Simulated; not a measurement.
# TmN, a composed functional: a self-consistent calculation at fixed positions

Program: an electronic-structure code (development build), plane waves with its own PAW datasets. The cell is a known structure type with other elements put in, at an estimated volume. It was generated, and needn't be a real material.

## Input

Lengths are in Å, energies in eV and positions fractional. Keys for the starting density, mixing and convergence are left out.

```yaml
crystal:
  lattice:
    - [0.0, 2.378105, 2.378105]
    - [2.378105, 0.0, 2.378105]
    - [2.378105, 2.378105, 0.0]
  atoms:
    - { symbol: Tm, position: [0.0, 0.0, 0.0], spin: 2.0 }
    - { symbol: "N", position: [0.5, 0.5, 0.5], spin: 0.0 }
kpoints:
  mp_grid: { grid: [7, 7, 7], shift: [0, 0, 0] }
magnetization:
  spin_polarized: true
scf:
  occupations: { method: fermi_dirac }
hamiltonian:
  pseudopotentials: { kind: paw }
  xc:
    exchange: pbe
    correlation: pbe
    exx: { coeff: 0.342, omega: 0.248 }
basis:
  ecutwfc: 420
```

## Result

- Free energy: -13298.2525 eV per cell, -6649.1262 eV per atom (its zero depends on the PAW datasets)
- Energy extrapolated to zero smearing: -13298.2524 eV per cell
- Valence electrons: 28
- k-points at the start of the run: 20
- Spin: collinear
- Total spin moment of the cell: about 2.0 μB

Electrons near each atom are the smooth valence density's integral over a sphere (radii in Å: Tm 1.40, N 1.02). The spheres may overlap, only waves up to 11 Å⁻¹ are summed, and the values aren't ionic charges. The spin moments are the program's own, from other spheres that don't overlap.

| Atom | Electrons | Spin moment, μB |
|---|---|---|
| Tm 1 | 20.96 | 2.00 |
| N 2 | 4.95 | -0.02 |

Long-wave Fourier components of the smooth valence density, as its integral over the cell times exp(-iG·r), in electrons:

| h k l | d, Å | Re | Im |
|---|---|---|---|
| 0 0 1 | 2.746 | 11.5 | 0.00 |
| 0 1 0 | 2.746 | 11.5 | 0.00 |
| 1 0 0 | 2.746 | 11.5 | 0.00 |
| 1 1 1 | 2.746 | 11.5 | 0.00 |
| 0 1 1 | 2.378 | 16.1 | 0.00 |
| 1 0 1 | 2.378 | 16.1 | 0.00 |
| 1 1 0 | 2.378 | 16.1 | 0.00 |
| 0 1 -1 | 1.682 | 10.8 | 0.00 |
| 1 0 -1 | 1.682 | 10.8 | 0.00 |
| 1 1 2 | 1.682 | 10.8 | 0.00 |
| 1 2 1 | 1.682 | 10.8 | 0.00 |
| 1 -1 0 | 1.682 | 10.8 | 0.00 |
| 2 1 1 | 1.682 | 10.8 | 0.00 |
| 0 1 2 | 1.434 | 6.65 | 0.00 |

This state isn't known to be the ground state. An open f shell has many self-consistent states, and a run often ends in a higher one.
